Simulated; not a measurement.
# Si2Fe4V2, r2SCAN: a self-consistent calculation at fixed positions

Program: an electronic-structure code (development build), plane waves with its own PAW datasets. The cell is strained, with displaced atoms. It was generated, and needn't be a real material.

## Input

Lengths are in Å, energies in eV and positions fractional. Keys for the starting density, mixing and convergence are left out.

```yaml
crystal:
  lattice:
    - [-2.875922, 0.001065, 2.882795]
    - [2.877721, -0.001528, 2.884594]
    - [-0.002593, 5.763579, -0.000463]
  atoms:
    - { symbol: Si, position: [0.987931, 0.007449, 0.506966] }
    - { symbol: Si, position: [0.506384, 0.506496, 0.998194] }
    - { symbol: Fe, position: [0.99444, 0.503779, 0.253529] }
    - { symbol: Fe, position: [0.500908, 0.012287, 0.750043] }
    - { symbol: Fe, position: [0.004202, 0.48962, 0.753055] }
    - { symbol: Fe, position: [0.495637, 0.000315, 0.25212] }
    - { symbol: V, position: [0.99175, 0.995379, 0.997086] }
    - { symbol: V, position: [0.511871, 0.49324, 0.504415] }
kpoints:
  mp_grid: { grid: [5, 5, 3], shift: [0.5, 0.5, 0.5] }
magnetization:
  spin_polarized: false
scf:
  occupations: { method: fermi_dirac }
  lower_state_search: "off"
hamiltonian:
  pseudopotentials: { kind: paw }
  xc: r2scan
basis:
  ecutwfc: 500
```

## Result

- Free energy: -25057.3242 eV per cell, -3132.1655 eV per atom (its zero depends on the PAW datasets)
- Energy extrapolated to zero smearing: -25057.1305 eV per cell
- Valence electrons: 98
- k-points at the start of the run: 38
- Spin: not polarised

Electrons near each atom are the smooth valence density's integral over a sphere (radii in Å: Si 1.40, Fe 1.40, V 1.40). The spheres may overlap, only waves up to 11 Å⁻¹ are summed, and the values aren't ionic charges.

| Atom | Electrons |
|---|---|
| Si 1 | 3.74 |
| Si 2 | 3.72 |
| Fe 3 | 16.11 |
| Fe 4 | 16.20 |
| Fe 5 | 16.19 |
| Fe 6 | 16.10 |
| V 7 | 12.50 |
| V 8 | 12.52 |

Long-wave Fourier components of the smooth valence density, as the integral over the cell of the density times exp(-iG·r), in electrons:

| h k l | d, Å | Re | Im |
|---|---|---|---|
| 0 0 1 | 5.764 | -0.23 | 0.68 |
| 0 1 0 | 4.075 | 0.00 | -1.76 |
| 1 0 0 | 4.072 | 0.00 | 1.34 |
| 0 1 -1 | 3.328 | 12.9 | 0.80 |
| 1 0 1 | 3.326 | 15.5 | -0.31 |
| 0 1 1 | 3.326 | 17.0 | 0.70 |
| 1 0 -1 | 3.325 | 14.9 | -0.23 |
| 1 1 0 | 2.884 | -26.9 | 0.43 |
| 0 0 2 | 2.882 | -26.9 | 1.02 |
| 1 -1 0 | 2.877 | -26.9 | -1.41 |
| 1 1 -1 | 2.579 | 1.00 | 0.35 |
| 1 1 1 | 2.579 | -0.71 | 1.17 |
| 1 -1 1 | 2.575 | -0.89 | 1.40 |
| 1 -1 -1 | 2.573 | 1.34 | 0.58 |

This state isn't known to be the ground state. Spin polarisation was switched off, and a magnetic state may lie much lower.
